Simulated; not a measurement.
# VBaO3, a composed functional: a self-consistent calculation at fixed positions

Program: an electronic-structure code (development build), plane waves with its own PAW datasets. The cell is a known structure type with other elements put in, at an estimated volume. It was generated, and needn't be a real material.

## Input

Lengths are in Å, energies in eV and positions fractional. Keys for the starting density, mixing and convergence are left out.

```yaml
crystal:
  lattice:
    - [4.13748097, 0.0, 0.0]
    - [0.0, 4.13748097, 0.0]
    - [0.0, 0.0, 4.13748097]
  atoms:
    - { symbol: V, position: [0.0, 0.0, 0.0], spin: 2.0 }
    - { symbol: Ba, position: [0.5, 0.5, 0.5] }
    - { symbol: O, position: [0.5, 0.0, 0.0] }
    - { symbol: O, position: [0.0, 0.5, 0.0] }
    - { symbol: O, position: [0.0, 0.0, 0.5] }
kpoints:
  mp_grid: { grid: [4, 4, 4], shift: [0, 0, 0] }
magnetization:
  spin_polarized: true
scf:
  occupations: { method: gaussian, width: 0.0254 }
hamiltonian:
  pseudopotentials: { kind: paw }
  xc:
    exchange: pbe
    correlation: pbe
    exx: { coeff: 0.309, omega: 0.232 }
basis:
  ecutwfc: 420
```

## Result

- Free energy: -10573.1727 eV per cell, -2114.6345 eV per atom (its zero depends on the PAW datasets)
- Energy extrapolated to zero smearing: -10573.1727 eV per cell
- Valence electrons: 41
- k-points at the start of the run: 10
- Spin: collinear
- Total spin moment of the cell: about 1.0 μB

Electrons near each atom are the smooth valence density's integral over a sphere (radii in Å: V 1.40, Ba 1.40, O 0.95). The spheres may overlap, only waves up to 11 Å⁻¹ are summed, and the values aren't ionic charges. The spin moments are the program's own, from other spheres that don't overlap.

| Atom | Electrons | Spin moment, μB |
|---|---|---|
| V 1 | 12.18 | 0.91 |
| Ba 2 | 7.35 | 0.00 |
| O 3 | 5.66 | -0.02 |
| O 4 | 5.66 | -0.02 |
| O 5 | 5.66 | -0.02 |

Long-wave Fourier components of the smooth valence density, as its integral over the cell times exp(-iG·r), in electrons:

| h k l | d, Å | Re | Im |
|---|---|---|---|
| 0 0 1 | 4.138 | 9.52 | 0.00 |
| 0 1 0 | 4.138 | 9.52 | 0.00 |
| 1 0 0 | 4.138 | 9.52 | 0.00 |
| 0 1 1 | 2.926 | 6.73 | 0.00 |
| 0 1 -1 | 2.926 | 6.63 | 0.00 |
| 1 0 1 | 2.926 | 6.63 | 0.00 |
| 1 0 -1 | 2.926 | 6.73 | 0.00 |
| 1 1 0 | 2.926 | 6.73 | 0.00 |
| 1 -1 0 | 2.926 | 6.63 | 0.00 |
| 1 1 1 | 2.389 | -6.52 | 0.00 |
| 1 1 -1 | 2.389 | -6.52 | 0.00 |
| 1 -1 1 | 2.389 | -6.62 | 0.00 |
| 1 -1 -1 | 2.389 | -6.52 | 0.00 |
| 0 0 2 | 2.069 | 16.4 | 0.00 |

This state isn't known to be the ground state.
